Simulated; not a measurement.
# Na3N2Yb3, PBE: a self-consistent calculation at fixed positions

Program: an electronic-structure code (development build), plane waves with its own PAW datasets. The cell is disordered. It was generated, and needn't be a real material.

## Input

Lengths are in Å, energies in eV and positions fractional. Keys for the starting density, mixing and convergence are left out.

```yaml
crystal:
  lattice:
    - [5.117074, -0.259, -0.139166]
    - [-0.50388, 5.002001, 0.995731]
    - [0.134847, 0.125278, 5.075559]
  atoms:
    - { symbol: Na, position: [0.380957, 0.189829, 0.942263] }
    - { symbol: Na, position: [0.457166, 0.4002, 0.422213] }
    - { symbol: "N", position: [0.125891, 0.095849, 0.551342] }
    - { symbol: Yb, position: [0.832988, 0.15414, 0.227679] }
    - { symbol: Yb, position: [0.992999, 0.447921, 0.675048] }
    - { symbol: Na, position: [0.549506, 0.706161, 0.922361] }
    - { symbol: Yb, position: [0.051597, 0.711378, 0.117798] }
    - { symbol: "N", position: [0.433013, 0.915662, 0.341681] }
kpoints:
  mp_grid: { grid: [4, 4, 4], shift: [0.5, 0.5, 0.5] }
magnetization:
  spin_polarized: false
scf:
  occupations: { method: fermi_dirac }
  lower_state_search: "off"
hamiltonian:
  pseudopotentials: { kind: paw }
  xc: pbe
basis:
  ecutwfc: 420
```

## Result

- Free energy: -46605.0525 eV per cell, -5825.6316 eV per atom (its zero depends on the PAW datasets)
- Energy extrapolated to zero smearing: -46604.9566 eV per cell
- Valence electrons: 109
- k-points at the start of the run: 32
- Spin: not polarised

Electrons near each atom are the smooth valence density's integral over a sphere (radii in Å: Na 1.40, N 1.02, Yb 1.40). The spheres may overlap, only waves up to 11 Å⁻¹ are summed, and the values aren't ionic charges.

| Atom | Electrons |
|---|---|
| Na 1 | 8.77 |
| Na 2 | 8.76 |
| N 3 | 4.66 |
| Yb 4 | 22.54 |
| Yb 5 | 22.43 |
| Na 6 | 8.58 |
| Yb 7 | 22.42 |
| N 8 | 4.60 |

Long-wave Fourier components of the smooth valence density, as its integral over the cell times exp(-iG·r), in electrons:

| h k l | d, Å | Re | Im |
|---|---|---|---|
| 1 0 0 | 5.063 | 28.5 | 2.19 |
| 0 0 1 | 4.957 | 9.32 | -15.5 |
| 0 1 0 | 4.943 | -10.8 | -8.25 |
| 0 1 1 | 3.958 | 8.98 | -3.69 |
| 1 -1 0 | 3.850 | -22.6 | 2.81 |
| 1 0 1 | 3.600 | 10.7 | -2.12 |
| 1 0 -1 | 3.486 | -9.92 | 2.41 |
| 1 1 0 | 3.290 | -1.25 | 7.05 |
| 1 -1 -1 | 3.280 | -2.18 | -12.0 |
| 0 1 -1 | 3.172 | 4.90 | 37.1 |
| 1 1 1 | 2.978 | 22.1 | -21.0 |
| 1 -1 1 | 2.847 | -1.49 | -6.03 |
| 1 1 -1 | 2.553 | -18.1 | 40.3 |
| 2 0 0 | 2.531 | 31.6 | 10.0 |

This state isn't known to be the ground state.
